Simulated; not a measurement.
# ReTi, PBE: a self-consistent calculation at fixed positions

Program: an electronic-structure code (development build), plane waves with its own PAW datasets. The cell matches entry 1523516 of the Crystallography Open Database, at 0.973 times its volume per atom.

## Input

Lengths are in Å, energies in eV and positions fractional. Keys for the starting density, mixing and convergence are left out.

```yaml
crystal:
  lattice:
    - [3.089374, 0.0, 0.0]
    - [0.0, 3.089374, 0.0]
    - [0.0, 0.0, 3.089374]
  atoms:
    - { symbol: Re, position: [0.0, 0.0, 0.0] }
    - { symbol: Ti, position: [0.5, 0.5, 0.5] }
kpoints:
  mp_grid: { grid: [6, 6, 6], shift: [0.5, 0.5, 0.5] }
magnetization:
  spin_polarized: false
scf:
  occupations: { method: fermi_dirac }
  lower_state_search: "off"
hamiltonian:
  pseudopotentials: { kind: paw }
  xc: pbe
basis:
  ecutwfc: 420
```

## Result

- Free energy: -13368.5007 eV per cell, -6684.2503 eV per atom (its zero depends on the PAW datasets)
- Energy extrapolated to zero smearing: -13368.4844 eV per cell
- Valence electrons: 27
- k-points at the start of the run: 10
- Spin: not polarised

Electrons near each atom are the smooth valence density's integral over a sphere (radii in Å: Re 1.40, Ti 1.40). The spheres may overlap, only waves up to 11 Å⁻¹ are summed, and the values aren't ionic charges.

| Atom | Electrons |
|---|---|
| Re 1 | 13.82 |
| Ti 2 | 11.45 |

Long-wave Fourier components of the smooth valence density, as its integral over the cell times exp(-iG·r), in electrons:

| h k l | d, Å | Re | Im |
|---|---|---|---|
| 0 0 1 | 3.089 | 0.99 | 0.00 |
| 0 1 0 | 3.089 | 0.99 | 0.00 |
| 1 0 0 | 3.089 | 0.99 | 0.00 |
| 0 1 1 | 2.184 | 10.6 | 0.00 |
| 0 1 -1 | 2.184 | 10.6 | 0.00 |
| 1 0 1 | 2.184 | 10.6 | 0.00 |
| 1 0 -1 | 2.184 | 10.6 | 0.00 |
| 1 1 0 | 2.184 | 10.6 | 0.00 |
| 1 -1 0 | 2.184 | 10.6 | 0.00 |
| 1 1 1 | 1.784 | -0.53 | 0.00 |
| 1 1 -1 | 1.784 | -0.53 | 0.00 |
| 1 -1 1 | 1.784 | -0.53 | 0.00 |
| 1 -1 -1 | 1.784 | -0.53 | 0.00 |
| 0 0 2 | 1.545 | 5.59 | 0.00 |

This state isn't known to be the ground state.
